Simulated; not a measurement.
# I3CsSb, PBE with spin-orbit coupling: a self-consistent calculation at fixed positions

Program: an electronic-structure code (development build), plane waves with its own PAW datasets. The cell is a known structure type with other elements put in, then strained and with its atoms displaced. It was generated, and needn't be a real material.

## Input

Lengths are in Å, energies in eV and positions fractional. Keys for the starting density, mixing and convergence are left out.

```yaml
crystal:
  lattice:
    - [4.168834, 2.33431, 3.486233]
    - [-4.206852, 2.387241, 3.495046]
    - [0.026831, -4.842372, 3.573061]
  atoms:
    - { symbol: I, position: [0.513171, 0.043733, 0.507265] }
    - { symbol: I, position: [0.514205, 0.514133, 0.968837] }
    - { symbol: I, position: [0.988354, 0.509309, 0.490392] }
    - { symbol: Cs, position: [0.024459, 0.0123, 0.993372] }
    - { symbol: Sb, position: [0.535227, 0.518358, 0.540262] }
kpoints:
  mp_grid: { grid: [3, 3, 3], shift: [0.0, 0.0, 0.5] }
magnetization:
  noncollinear: true
  spin_orbit: true
scf:
  occupations: { method: fermi_dirac }
hamiltonian:
  pseudopotentials: { kind: paw_fr }
  xc: pbe
basis:
  ecutwfc: 420
```

## Result

- Free energy: -34712.1976 eV per cell, -6942.4395 eV per atom (its zero depends on the PAW datasets)
- Energy extrapolated to zero smearing: -34712.1497 eV per cell
- Valence electrons: 75
- k-points at the start of the run: 14
- Spin: spinor wavefunctions, with every site's spin moment under 0.01 μB

Electrons near each atom are the smooth valence density's integral over a sphere (radii in Å: I 1.40, Cs 1.40, Sb 1.40). The spheres may overlap, only waves up to 11 Å⁻¹ are summed, and the values aren't ionic charges.

| Atom | Electrons |
|---|---|
| I 1 | 15.13 |
| I 2 | 15.19 |
| I 3 | 15.15 |
| Cs 4 | 6.66 |
| Sb 5 | 13.18 |

Long-wave Fourier components of the smooth valence density, as its integral over the cell times exp(-iG·r), in electrons:

| h k l | d, Å | Re | Im |
|---|---|---|---|
| 0 0 1 | 6.013 | -20.8 | 6.06 |
| 0 1 0 | 5.966 | -21.3 | -0.85 |
| 1 0 0 | 5.911 | -20.6 | 5.37 |
| 1 0 1 | 4.292 | 2.08 | -10.4 |
| 0 1 1 | 4.283 | 3.18 | -1.45 |
| 1 1 0 | 4.210 | 3.03 | -2.76 |
| 0 1 -1 | 4.188 | 3.70 | 5.84 |
| 1 -1 0 | 4.188 | 3.42 | -5.62 |
| 1 0 -1 | 4.142 | 3.49 | 2.32 |
| 1 1 1 | 3.517 | 29.0 | 1.33 |
| 1 -1 1 | 3.451 | 28.0 | 9.27 |
| 1 -1 -1 | 3.421 | 27.2 | -0.61 |
| 1 1 -1 | 3.384 | 26.0 | -8.15 |
| 0 0 2 | 3.006 | 40.2 | 0.20 |

This state isn't known to be the ground state.
